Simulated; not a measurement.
# Sr2W2I2, a composed functional: a self-consistent calculation at fixed positions

Program: an electronic-structure code (development build), plane waves with its own PAW datasets. The cell is a known structure type with other elements put in, at an estimated volume. It was generated, and needn't be a real material.

## Input

Lengths are in Å, energies in eV and positions fractional. Keys for the starting density, mixing and convergence are left out.

```yaml
crystal:
  lattice:
    - [4.600589, 0.0, 0.0]
    - [0.0, 4.600589, 0.0]
    - [0.0, 0.0, 8.893841]
  atoms:
    - { symbol: Sr, position: [0.0, 0.5, 0.2] }
    - { symbol: Sr, position: [0.5, 0.0, 0.8] }
    - { symbol: W, position: [0.0, 0.0, 0.0] }
    - { symbol: W, position: [0.5, 0.5, 0.0] }
    - { symbol: I, position: [0.0, 0.5, 0.7] }
    - { symbol: I, position: [0.5, 0.0, 0.3] }
kpoints:
  mp_grid: { grid: [3, 3, 1], shift: [0, 0, 0] }
magnetization:
  spin_polarized: false
scf:
  occupations: { method: fermi_dirac }
hamiltonian:
  pseudopotentials: { kind: paw }
  xc:
    exchange: pbe
    correlation: pbe
    exx: { coeff: 0.467, omega: 0.335 }
basis:
  ecutwfc: 420
```

## Result

The hybrid ran on the mesh above. Its free energy and density were then corrected to a 4×4×2 mesh, by adding the change that a PBE run showed between the two meshes.

- Free energy: -42904.4510 eV per cell, -7150.7418 eV per atom (its zero depends on the PAW datasets)
- Valence electrons: 82
- k-points at the start of the run: 3
- Spin: not polarised

Electrons near each atom are the smooth valence density's integral over a sphere (radii in Å: Sr 1.40, W 1.40, I 1.40). The spheres may overlap, only waves up to 11 Å⁻¹ are summed, and the values aren't ionic charges.

| Atom | Electrons |
|---|---|
| Sr 1 | 8.28 |
| Sr 2 | 8.28 |
| W 3 | 12.18 |
| W 4 | 12.18 |
| I 5 | 15.11 |
| I 6 | 15.11 |

Long-wave Fourier components of the smooth valence density, as its integral over the cell times exp(-iG·r), in electrons:

| h k l | d, Å | Re | Im |
|---|---|---|---|
| 0 0 1 | 8.894 | 21.6 | 0.00 |
| 0 0 2 | 4.447 | -11.4 | 0.00 |
| 0 1 1 | 4.086 | 0.00 | -12.1 |
| 0 1 -1 | 4.086 | 0.00 | 12.1 |
| 1 0 1 | 4.086 | 0.00 | 12.1 |
| 1 0 -1 | 4.086 | 0.00 | -12.1 |
| 1 1 0 | 3.253 | -15.8 | 0.00 |
| 1 -1 0 | 3.253 | -15.8 | 0.00 |
| 0 1 2 | 3.197 | 0.00 | 18.5 |
| 0 1 -2 | 3.197 | 0.00 | -18.5 |
| 1 0 2 | 3.197 | 0.00 | -18.5 |
| 1 0 -2 | 3.197 | 0.00 | 18.5 |
| 1 1 1 | 3.055 | 18.1 | 0.00 |
| 1 1 -1 | 3.055 | 18.1 | 0.00 |

This state isn't known to be the ground state.
